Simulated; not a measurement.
# Be4, a composed functional: a self-consistent calculation at fixed positions

Program: an electronic-structure code (development build), plane waves with its own PAW datasets. The cell is a known structure type with other elements put in, at an estimated volume. It was generated, and needn't be a real material.

## Input

Lengths are in Å, energies in eV and positions fractional. Keys for the starting density, mixing and convergence are left out.

```yaml
crystal:
  lattice:
    - [2.10642, 1.392182, 0.0]
    - [2.10642, -1.392182, 0.0]
    - [0.0, 0.0, -5.679058]
  atoms:
    - { symbol: Be, position: [0.15, 0.85, 0.883] }
    - { symbol: Be, position: [0.35, 0.65, 0.383] }
    - { symbol: Be, position: [0.85, 0.15, 0.117] }
    - { symbol: Be, position: [0.65, 0.35, 0.617] }
kpoints:
  mp_grid: { grid: [5, 5, 2], shift: [0, 0, 0] }
magnetization:
  spin_polarized: false
scf:
  occupations: { method: fermi_dirac }
hamiltonian:
  pseudopotentials: { kind: paw }
  xc:
    exchange: pbe
    correlation: pbe
    exx: { coeff: 0.426, omega: 0.109 }
basis:
  ecutwfc: 420
```

## Result

The hybrid ran on the mesh above. Its free energy and density were then corrected to a 8×8×3 mesh, by adding the change that a PBE run showed between the two meshes.

- Free energy: -366.5593 eV per cell, -91.6398 eV per atom (its zero depends on the PAW datasets)
- Valence electrons: 8
- k-points at the start of the run: 18
- Spin: not polarised

Electrons near each atom are the smooth valence density's integral over a sphere (radii in Å: Be 1.31). The spheres may overlap, only waves up to 11 Å⁻¹ are summed, and the values aren't ionic charges.

| Atom | Electrons |
|---|---|
| Be 1 | 2.39 |
| Be 2 | 2.39 |
| Be 3 | 2.39 |
| Be 4 | 2.39 |

Long-wave Fourier components of the smooth valence density, as its integral over the cell times exp(-iG·r), in electrons:

| h k l | d, Å | Re | Im |
|---|---|---|---|
| 0 0 2 | 2.840 | 0.32 | 0.00 |
| 0 1 1 | 2.150 | 0.33 | 0.00 |
| 0 1 -1 | 2.150 | 0.33 | 0.00 |
| 1 0 1 | 2.150 | 0.33 | 0.00 |
| 1 0 -1 | 2.150 | 0.33 | 0.00 |
| 1 1 0 | 2.106 | 0.62 | 0.00 |
| 0 1 2 | 1.798 | 0.30 | 0.00 |
| 0 1 -2 | 1.798 | -0.30 | 0.00 |
| 1 0 2 | 1.798 | -0.30 | 0.00 |
| 1 0 -2 | 1.798 | 0.30 | 0.00 |
| 0 1 3 | 1.467 | 0.17 | 0.00 |
| 0 1 -3 | 1.467 | 0.17 | 0.00 |
| 1 0 3 | 1.467 | 0.17 | 0.00 |
| 1 0 -3 | 1.467 | 0.17 | 0.00 |

This state isn't known to be the ground state.
